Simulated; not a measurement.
# YF6, a composed functional: a self-consistent calculation at fixed positions

Program: an electronic-structure code (development build), plane waves with its own PAW datasets. The system is an isolated atom, molecule or cluster in a periodic box.

## Input

Lengths are in Å, energies in eV and positions fractional. Keys for the starting density, mixing and convergence are left out.

```yaml
crystal:
  lattice:
    - [13.454487, 0.0, 0.0]
    - [0.0, 13.483099, 0.0]
    - [0.0, 0.0, 13.786727]
  atoms:
    - { symbol: "Y", position: [0.496340223, 0.501391276, 0.494422413] }
    - { symbol: F, position: [0.444207434, 0.668719147, 0.491295863] }
    - { symbol: F, position: [0.499851875, 0.50679586, 0.676015001] }
    - { symbol: F, position: [0.568484982, 0.331280853, 0.503194088] }
    - { symbol: F, position: [0.497657791, 0.496411267, 0.323984999] }
    - { symbol: F, position: [0.668014659, 0.552883118, 0.496804773] }
    - { symbol: F, position: [0.331985341, 0.432189742, 0.502108051] }
kpoints:
  mp_grid: { grid: [1, 1, 1], shift: [0.0, 0.0, 0.0] }
magnetization:
  spin_polarized: true
scf:
  occupations: { method: fermi_dirac }
hamiltonian:
  pseudopotentials: { kind: paw }
  xc:
    exchange: { pbe: { weight: 1.0, kappa: 1.018, mu: 0.1576 } }
    correlation: { pbe: { weight: 1.0, beta: 0.0607 } }
basis:
  ecutwfc: 420
```

## Result

- Free energy: -8627.8943 eV per cell, -1232.5563 eV per atom (its zero depends on the PAW datasets)
- Energy extrapolated to zero smearing: -8627.6311 eV per cell
- Valence electrons: 53
- k-points at the start of the run: 1
- Spin: collinear
- Total spin moment of the cell: about 3.0 μB

Electrons near each atom are the smooth valence density's integral over a sphere (radii in Å: Y 1.40, F 0.96). The spheres may overlap, only waves up to 11 Å⁻¹ are summed, and the values aren't ionic charges. The spin moments are the program's own, from other spheres that don't overlap.

| Atom | Electrons | Spin moment, μB |
|---|---|---|
| Y 1 | 8.52 | -0.02 |
| F 2 | 6.47 | 0.45 |
| F 3 | 6.43 | 0.55 |
| F 4 | 6.43 | 0.55 |
| F 5 | 6.47 | 0.44 |
| F 6 | 6.45 | 0.50 |
| F 7 | 6.46 | 0.47 |

Long-wave Fourier components of the smooth valence density, as its integral over the cell times exp(-iG·r), in electrons:

| h k l | d, Å | Re | Im |
|---|---|---|---|
| 0 0 1 | 13.787 | -44.2 | -0.65 |
| 0 1 0 | 13.483 | -43.7 | -0.37 |
| 1 0 0 | 13.454 | -43.7 | 0.18 |
| 0 1 1 | 9.639 | 35.3 | 0.97 |
| 0 1 -1 | 9.639 | 35.0 | -0.07 |
| 1 0 1 | 9.629 | 35.0 | 0.36 |
| 1 0 -1 | 9.629 | 35.2 | -0.84 |
| 1 1 0 | 9.524 | 35.9 | -0.26 |
| 1 -1 0 | 9.524 | 35.6 | -0.01 |
| 1 1 1 | 7.836 | -27.6 | -0.29 |
| 1 1 -1 | 7.836 | -27.5 | 0.77 |
| 1 -1 1 | 7.836 | -27.2 | -0.27 |
| 1 -1 -1 | 7.836 | -27.3 | 0.57 |
| 0 0 2 | 6.893 | 27.5 | 1.18 |

This state isn't known to be the ground state.
